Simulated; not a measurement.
# Mg3NbSe4, BLYP: a self-consistent calculation at fixed positions

Program: an electronic-structure code (development build), plane waves with its own PAW datasets. The cell is a known structure type with other elements put in, at an estimated volume. It was generated, and needn't be a real material.

## Input

Lengths are in Å, energies in eV and positions fractional. Keys for the starting density, mixing and convergence are left out.

```yaml
crystal:
  lattice:
    - [5.711814, 0.0, 0.0]
    - [0.0, 5.711814, 0.0]
    - [0.0, 0.0, 5.711814]
  atoms:
    - { symbol: Mg, position: [0.0, 0.5, 0.5] }
    - { symbol: Mg, position: [0.5, 0.0, 0.5] }
    - { symbol: Mg, position: [0.5, 0.5, 0.0] }
    - { symbol: Nb, position: [0.5, 0.5, 0.5] }
    - { symbol: Se, position: [0.2554, 0.2554, 0.2554] }
    - { symbol: Se, position: [0.2554, 0.7446, 0.7446] }
    - { symbol: Se, position: [0.7446, 0.7446, 0.2554] }
    - { symbol: Se, position: [0.7446, 0.2554, 0.7446] }
kpoints:
  mp_grid: { grid: [3, 3, 3], shift: [0.0, 0.0, 0.0] }
magnetization:
  spin_polarized: false
scf:
  occupations: { method: fermi_dirac }
  lower_state_search: "off"
hamiltonian:
  pseudopotentials: { kind: paw }
  xc: blyp
basis:
  ecutwfc: 420
```

## Result

- Free energy: -32270.1931 eV per cell, -4033.7741 eV per atom (its zero depends on the PAW datasets)
- Energy extrapolated to zero smearing: -32270.0567 eV per cell
- Valence electrons: 107
- k-points at the start of the run: 4
- Spin: not polarised

Electrons near each atom are the smooth valence density's integral over a sphere (radii in Å: Mg 1.40, Nb 1.40, Se 1.40). The spheres may overlap, only waves up to 11 Å⁻¹ are summed, and the values aren't ionic charges.

| Atom | Electrons |
|---|---|
| Mg 1 | 9.38 |
| Mg 2 | 9.38 |
| Mg 3 | 9.38 |
| Nb 4 | 11.95 |
| Se 5 | 15.34 |
| Se 6 | 15.34 |
| Se 7 | 15.34 |
| Se 8 | 15.34 |

Long-wave Fourier components of the smooth valence density, as its integral over the cell times exp(-iG·r), in electrons:

| h k l | d, Å | Re | Im |
|---|---|---|---|
| 0 0 1 | 5.712 | -21.3 | 0.00 |
| 0 1 0 | 5.712 | -21.3 | 0.00 |
| 1 0 0 | 5.712 | -21.3 | 0.00 |
| 0 1 1 | 4.039 | 1.10 | 0.00 |
| 0 1 -1 | 4.039 | 1.10 | 0.00 |
| 1 0 1 | 4.039 | 1.10 | 0.00 |
| 1 0 -1 | 4.039 | 1.10 | 0.00 |
| 1 1 0 | 4.039 | 1.10 | 0.00 |
| 1 -1 0 | 4.039 | 1.10 | 0.00 |
| 1 1 1 | 3.298 | 14.5 | 46.5 |
| 1 1 -1 | 3.298 | 14.5 | -46.5 |
| 1 -1 1 | 3.298 | 14.5 | -46.5 |
| 1 -1 -1 | 3.298 | 14.5 | 46.5 |
| 0 0 2 | 2.856 | -14.8 | 0.00 |

This state isn't known to be the ground state.
